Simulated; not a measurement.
# TiNSn, a composed functional: a self-consistent calculation at fixed positions

Program: an electronic-structure code (development build), plane waves with its own PAW datasets. The cell is a known structure type with other elements put in, then strained and with its atoms displaced. It was generated, and needn't be a real material.

## Input

Lengths are in Å, energies in eV and positions fractional. Keys for the starting density, mixing and convergence are left out.

```yaml
crystal:
  lattice:
    - [-0.000202, 2.974978, 2.993129]
    - [2.995842, 0.073171, 2.919755]
    - [3.039085, 2.944847, 0.029928]
  atoms:
    - { symbol: Ti, position: [0.192924, 0.266899, 0.336611] }
    - { symbol: "N", position: [0.018729, 0.092414, 0.8936] }
    - { symbol: Sn, position: [0.490469, 0.535285, 0.547673] }
kpoints:
  mp_grid: { grid: [5, 5, 5], shift: [0.0, 0.5, 0.5] }
magnetization:
  spin_polarized: false
scf:
  occupations: { method: fermi_dirac }
  lower_state_search: "off"
hamiltonian:
  pseudopotentials: { kind: paw }
  xc: { exchange: r2scan, correlation: pbe }
basis:
  ecutwfc: 500
```

## Result

- Free energy: -8924.1318 eV per cell, -2974.7106 eV per atom (its zero depends on the PAW datasets)
- Energy extrapolated to zero smearing: -8924.1034 eV per cell
- Valence electrons: 31
- k-points at the start of the run: 63
- Spin: not polarised

Electrons near each atom are the smooth valence density's integral over a sphere (radii in Å: Ti 1.40, N 1.02, Sn 1.40). The spheres may overlap, only waves up to 11 Å⁻¹ are summed, and the values aren't ionic charges.

| Atom | Electrons |
|---|---|
| Ti 1 | 11.39 |
| N 2 | 4.62 |
| Sn 3 | 12.56 |

Long-wave Fourier components of the smooth valence density, as its integral over the cell times exp(-iG·r), in electrons:

| h k l | d, Å | Re | Im |
|---|---|---|---|
| 1 1 1 | 3.458 | -2.10 | 11.6 |
| 1 0 0 | 3.458 | -2.50 | -8.45 |
| 0 0 1 | 3.409 | -10.0 | -1.90 |
| 0 1 0 | 3.344 | -6.36 | -7.83 |
| 0 1 1 | 3.017 | 4.70 | 0.74 |
| 1 1 0 | 2.940 | 3.53 | -5.37 |
| 1 0 1 | 2.922 | 3.60 | 1.27 |
| 1 0 -1 | 2.122 | 10.0 | 4.53 |
| 1 1 2 | 2.115 | 9.34 | -6.49 |
| 2 1 1 | 2.110 | 12.6 | -2.17 |
| 1 2 1 | 2.090 | 10.8 | -6.74 |
| 1 -1 0 | 2.083 | 11.7 | 4.76 |
| 0 1 -1 | 2.037 | 10.5 | 0.63 |
| 0 1 2 | 1.819 | 1.96 | 5.99 |

This state isn't known to be the ground state.
